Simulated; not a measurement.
# As2CaIn2, r2SCAN: a self-consistent calculation at fixed positions

Program: an electronic-structure code (development build), plane waves with its own PAW datasets. The cell is a known structure type with other elements put in, then strained and with its atoms displaced. It was generated, and needn't be a real material.

## Input

Lengths are in Å, energies in eV and positions fractional. Keys for the starting density, mixing and convergence are left out.

```yaml
crystal:
  lattice:
    - [0.006929, 4.656796, 0.031118]
    - [4.664269, 0.006929, -0.01595]
    - [2.356134, 2.291801, -5.82204]
  atoms:
    - { symbol: As, position: [0.359116, 0.401545, 0.224142] }
    - { symbol: As, position: [0.613711, 0.568116, 0.81821] }
    - { symbol: Ca, position: [0.001679, 0.0098, 0.98898] }
    - { symbol: In, position: [0.784332, 0.28806, 0.484667] }
    - { symbol: In, position: [0.245425, 0.760931, 0.531713] }
kpoints:
  mp_grid: { grid: [4, 4, 3], shift: [0.0, 0.0, 0.5] }
magnetization:
  spin_polarized: false
scf:
  occupations: { method: methfessel_paxton, width: 0.1017 }
  lower_state_search: "off"
hamiltonian:
  pseudopotentials: { kind: paw }
  xc: r2scan
basis:
  ecutwfc: 500
```

## Result

- Free energy: -22775.4579 eV per cell, -4555.0916 eV per atom (its zero depends on the PAW datasets)
- Energy extrapolated to zero smearing: -22775.4573 eV per cell
- Valence electrons: 66
- k-points at the start of the run: 26
- Spin: not polarised

Electrons near each atom are the smooth valence density's integral over a sphere (radii in Å: As 1.40, Ca 1.40, In 1.40). The spheres may overlap, only waves up to 11 Å⁻¹ are summed, and the values aren't ionic charges.

| Atom | Electrons |
|---|---|
| As 1 | 14.14 |
| As 2 | 14.11 |
| Ca 3 | 8.28 |
| In 4 | 11.49 |
| In 5 | 11.45 |

Long-wave Fourier components of the smooth valence density, as its integral over the cell times exp(-iG·r), in electrons:

| h k l | d, Å | Re | Im |
|---|---|---|---|
| 0 0 1 | 5.829 | -5.96 | 0.68 |
| 1 0 0 | 4.345 | -7.51 | -1.74 |
| 0 1 1 | 4.341 | -11.9 | 0.98 |
| 0 1 0 | 4.320 | -15.6 | -2.19 |
| 1 0 1 | 4.304 | -14.1 | 1.38 |
| 1 1 1 | 3.300 | 11.6 | 5.79 |
| 1 -1 0 | 3.290 | 10.1 | -0.88 |
| 1 0 -1 | 3.004 | 11.1 | 1.85 |
| 0 1 2 | 2.996 | 17.4 | -1.92 |
| 0 1 -1 | 2.975 | 13.3 | -0.06 |
| 1 0 2 | 2.964 | 6.41 | 0.55 |
| 0 0 2 | 2.915 | 3.44 | 3.65 |
| 1 -1 -1 | 2.883 | 20.0 | 1.55 |
| 1 1 0 | 2.878 | 23.8 | -3.00 |

This state isn't known to be the ground state.
